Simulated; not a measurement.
# K2H2F4, PBE: a self-consistent calculation at fixed positions

Program: an electronic-structure code (development build), plane waves with its own PAW datasets. The cell is strained, with displaced atoms. It was generated, and needn't be a real material.

## Input

Lengths are in Å, energies in eV and positions fractional. Keys for the starting density, mixing and convergence are left out.

```yaml
crystal:
  lattice:
    - [-2.866104, 2.770286, 3.294576]
    - [2.844521, -2.922477, 3.40332]
    - [2.785277, 2.841649, -3.42129]
  atoms:
    - { symbol: K, position: [0.2483, 0.24659, 0.997048] }
    - { symbol: K, position: [0.744193, 0.744608, 0.996612] }
    - { symbol: H, position: [0.508072, 0.006547, 0.504151] }
    - { symbol: H, position: [0.003578, 0.494727, 0.502233] }
    - { symbol: F, position: [0.639363, 0.138453, 0.788002] }
    - { symbol: F, position: [0.147506, 0.355076, 0.50384] }
    - { symbol: F, position: [0.354276, 0.858644, 0.210034] }
    - { symbol: F, position: [0.862531, 0.642619, 0.500069] }
kpoints:
  mp_grid: { grid: [4, 4, 5], shift: [0.5, 0.5, 0.0] }
magnetization:
  spin_polarized: false
scf:
  occupations: { method: fermi_dirac }
  lower_state_search: "off"
hamiltonian:
  pseudopotentials: { kind: paw }
  xc: pbe
basis:
  ecutwfc: 420
```

## Result

- Free energy: -6347.8175 eV per cell, -793.4772 eV per atom (its zero depends on the PAW datasets)
- Energy extrapolated to zero smearing: -6347.8175 eV per cell
- Valence electrons: 48
- k-points at the start of the run: 40
- Spin: not polarised

Electrons near each atom are the smooth valence density's integral over a sphere (radii in Å: K 1.40, H 0.66, F 0.96). The spheres may overlap, only waves up to 11 Å⁻¹ are summed, and the values aren't ionic charges.

| Atom | Electrons |
|---|---|
| K 1 | 7.86 |
| K 2 | 7.86 |
| H 3 | 0.94 |
| H 4 | 0.88 |
| F 5 | 6.78 |
| F 6 | 6.77 |
| F 7 | 6.77 |
| F 8 | 6.76 |

Long-wave Fourier components of the smooth valence density, as its integral over the cell times exp(-iG·r), in electrons:

| h k l | d, Å | Re | Im |
|---|---|---|---|
| 0 1 -1 | 4.397 | 0.15 | 0.17 |
| 1 0 -1 | 4.323 | -0.51 | 0.24 |
| 0 1 0 | 4.292 | 0.16 | -0.01 |
| 1 0 0 | 4.205 | -0.17 | -0.40 |
| 1 -1 0 | 4.031 | 1.74 | -0.27 |
| 0 0 1 | 3.915 | 1.86 | 0.43 |
| 1 1 -1 | 3.346 | 13.3 | -0.24 |
| 1 -1 -1 | 2.814 | 5.70 | -0.19 |
| 1 -1 1 | 2.803 | 5.08 | 0.20 |
| 0 2 -1 | 2.610 | -17.2 | -0.37 |
| 1 1 -2 | 2.591 | -16.8 | -0.06 |
| 2 0 -1 | 2.541 | -17.2 | -0.62 |
| 1 1 0 | 2.499 | -16.9 | -0.11 |
| 1 -2 1 | 2.404 | 14.2 | -0.43 |

This state isn't known to be the ground state.
